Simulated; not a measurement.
# Mg12S11N, r2SCAN: a self-consistent calculation at fixed positions

Program: an electronic-structure code (development build), plane waves with its own PAW datasets. The cell is a crystal's, with a point defect. It was generated, and needn't be a real material.

## Input

Lengths are in Å, energies in eV and positions fractional. Keys for the starting density, mixing and convergence are left out.

```yaml
crystal:
  lattice:
    - [0.0, 5.25337764, 5.25337764]
    - [5.25337764, 0.0, 5.25337764]
    - [7.88006647, 7.88006647, 0.0]
  atoms:
    - { symbol: Mg, position: [0.0, 0.0, 0.0] }
    - { symbol: Mg, position: [0.0, 0.0, 0.333333333] }
    - { symbol: Mg, position: [0.003428635, 0.003428635, 0.66438091] }
    - { symbol: Mg, position: [0.003428635, 0.496571365, 0.002285757] }
    - { symbol: Mg, position: [0.0, 0.5, 0.333333333] }
    - { symbol: Mg, position: [0.003428635, 0.496571365, 0.66438091] }
    - { symbol: Mg, position: [0.496571365, 0.003428635, 0.002285757] }
    - { symbol: Mg, position: [0.5, 0.0, 0.333333333] }
    - { symbol: Mg, position: [0.496571365, 0.003428635, 0.66438091] }
    - { symbol: Mg, position: [0.496571365, 0.496571365, 0.002285757] }
    - { symbol: Mg, position: [0.5, 0.5, 0.333333333] }
    - { symbol: Mg, position: [0.5, 0.5, 0.666666667] }
    - { symbol: S, position: [0.25, 0.25, 0.166666667] }
    - { symbol: S, position: [0.25, 0.25, 0.5] }
    - { symbol: S, position: [0.25, 0.25, 0.833333333] }
    - { symbol: S, position: [0.25, 0.75, 0.166666667] }
    - { symbol: S, position: [0.25, 0.75, 0.5] }
    - { symbol: S, position: [0.25, 0.75, 0.833333333] }
    - { symbol: S, position: [0.75, 0.25, 0.166666667] }
    - { symbol: S, position: [0.75, 0.25, 0.5] }
    - { symbol: S, position: [0.75, 0.25, 0.833333333] }
    - { symbol: S, position: [0.75, 0.75, 0.166666667] }
    - { symbol: S, position: [0.75, 0.75, 0.5] }
    - { symbol: "N", position: [0.75, 0.75, 0.833333333], spin: 1.0 }
kpoints:
  mp_grid: { grid: [3, 3, 2], shift: [0.0, 0.0, 0.0] }
magnetization:
  spin_polarized: true
scf:
  occupations: { method: gaussian, width: 0.0483 }
hamiltonian:
  pseudopotentials: { kind: paw }
  xc: r2scan
basis:
  ecutwfc: 500
```

## Result

- Free energy: -33500.7592 eV per cell, -1395.8650 eV per atom (its zero depends on the PAW datasets)
- Energy extrapolated to zero smearing: -33500.7592 eV per cell
- Valence electrons: 191
- k-points at the start of the run: 10 (the crystal's symmetry wasn't imposed)
- Spin: collinear
- Total spin moment of the cell: about 1.0 μB

Electrons near each atom are the smooth valence density's integral over a sphere (radii in Å: Mg 1.40, S 1.32, N 1.02). The spheres may overlap, only waves up to 11 Å⁻¹ are summed, and the values aren't ionic charges. The spin moments are the program's own, from other spheres that don't overlap.

| Atom | Electrons | Spin moment, μB |
|---|---|---|
| Mg 1 | 8.92 | 0.00 |
| Mg 2 | 8.93 | 0.00 |
| Mg 3 | 8.88 | 0.00 |
| Mg 4 | 8.87 | 0.01 |
| Mg 5 | 8.93 | 0.00 |
| Mg 6 | 8.87 | 0.00 |
| Mg 7 | 8.87 | 0.00 |
| Mg 8 | 8.93 | 0.00 |
| Mg 9 | 8.87 | 0.01 |
| Mg 10 | 8.88 | 0.00 |
| Mg 11 | 8.93 | 0.00 |
| Mg 12 | 8.92 | 0.00 |
| S 13 | 5.50 | 0.00 |
| S 14 | 5.50 | 0.00 |
| S 15 | 5.48 | 0.00 |
| S 16 | 5.48 | 0.00 |
| S 17 | 5.48 | 0.00 |
| S 18 | 5.48 | 0.02 |
| S 19 | 5.48 | 0.00 |
| S 20 | 5.48 | 0.00 |
| S 21 | 5.48 | 0.01 |
| S 22 | 5.48 | 0.02 |
| S 23 | 5.48 | 0.02 |
| N 24 | 4.46 | 0.79 |

Long-wave Fourier components of the smooth valence density, as its integral over the cell times exp(-iG·r), in electrons:

| h k l | d, Å | Re | Im |
|---|---|---|---|
| 0 0 1 | 9.099 | -0.67 | -1.16 |
| 1 1 1 | 6.434 | 0.60 | 1.03 |
| 0 1 1 | 6.066 | 0.67 | -0.38 |
| 1 0 1 | 6.066 | 0.62 | -0.36 |
| 1 0 0 | 6.066 | 0.00 | -1.45 |
| 0 1 0 | 6.066 | 0.00 | -1.47 |
| 1 1 2 | 5.253 | -0.54 | 0.93 |
| 1 1 0 | 5.253 | 0.18 | 0.00 |
| 0 0 2 | 4.550 | 0.55 | -0.96 |
| 0 1 2 | 4.414 | -0.35 | -0.20 |
| 1 0 2 | 4.414 | -0.44 | -0.26 |
| 1 0 -1 | 4.414 | -0.49 | -0.28 |
| 0 1 -1 | 4.414 | -0.49 | -0.28 |
| 1 1 3 | 3.715 | 0.58 | 0.00 |

This state isn't known to be the ground state.
